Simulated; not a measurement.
# SbNaF6, r2SCAN: a self-consistent calculation at fixed positions

Program: an electronic-structure code (development build), plane waves with its own PAW datasets. The cell is a known structure type with other elements put in, at an estimated volume, with no exact symmetry. It was generated, and needn't be a real material.

## Input

Lengths are in Å, energies in eV and positions fractional. Keys for the starting density, mixing and convergence are left out.

```yaml
crystal:
  lattice:
    - [0.0733905, 4.24390729, 4.23985081]
    - [4.27230764, 0.03643655, 4.27680476]
    - [4.25159656, 4.26015016, 0.05714763]
  atoms:
    - { symbol: Sb, position: [0.009301, 0.997912, 0.990974] }
    - { symbol: Na, position: [0.507086, 0.497648, 0.498172] }
    - { symbol: F, position: [0.803702, 0.213963, 0.219496] }
    - { symbol: F, position: [0.219215, 0.787106, 0.233568] }
    - { symbol: F, position: [0.215436, 0.783808, 0.773333] }
    - { symbol: F, position: [0.768023, 0.216761, 0.797783] }
    - { symbol: F, position: [0.20909, 0.230762, 0.791443] }
    - { symbol: F, position: [0.753625, 0.784046, 0.240097] }
kpoints:
  mp_grid: { grid: [4, 4, 4], shift: [0.0, 0.5, 0.0] }
magnetization:
  spin_polarized: false
scf:
  occupations: { method: fermi_dirac }
  lower_state_search: "off"
hamiltonian:
  pseudopotentials: { kind: paw }
  xc: r2scan
basis:
  ecutwfc: 500
```

## Result

- Free energy: -12850.2438 eV per cell, -1606.2805 eV per atom (its zero depends on the PAW datasets)
- Energy extrapolated to zero smearing: -12850.2438 eV per cell
- Valence electrons: 66
- k-points at the start of the run: 32
- Spin: not polarised

Electrons near each atom are the smooth valence density's integral over a sphere (radii in Å: Sb 1.40, Na 1.40, F 0.96). The spheres may overlap, only waves up to 11 Å⁻¹ are summed, and the values aren't ionic charges.

| Atom | Electrons |
|---|---|
| Sb 1 | 14.47 |
| Na 2 | 8.25 |
| F 3 | 6.79 |
| F 4 | 6.76 |
| F 5 | 6.80 |
| F 6 | 6.80 |
| F 7 | 6.81 |
| F 8 | 6.74 |

Long-wave Fourier components of the smooth valence density, as its integral over the cell times exp(-iG·r), in electrons:

| h k l | d, Å | Re | Im |
|---|---|---|---|
| 1 1 1 | 4.948 | 8.78 | 0.01 |
| 0 1 0 | 4.892 | 11.5 | -0.08 |
| 0 0 1 | 4.860 | 10.5 | 0.03 |
| 1 0 0 | 4.835 | 10.9 | -0.16 |
| 1 0 1 | 4.234 | 31.3 | 0.18 |
| 1 1 0 | 4.229 | 31.0 | -1.86 |
| 0 1 1 | 4.224 | 31.2 | -2.65 |
| 1 2 1 | 3.022 | 5.35 | 0.31 |
| 1 1 2 | 3.009 | 5.34 | 0.99 |
| 2 1 1 | 2.999 | 4.96 | -2.42 |
| 0 1 -1 | 2.985 | 5.83 | -1.94 |
| 1 -1 0 | 2.972 | 6.20 | 0.89 |
| 1 0 -1 | 2.956 | 5.89 | -1.29 |
| 1 2 2 | 2.574 | -0.78 | 0.10 |

This state isn't known to be the ground state.
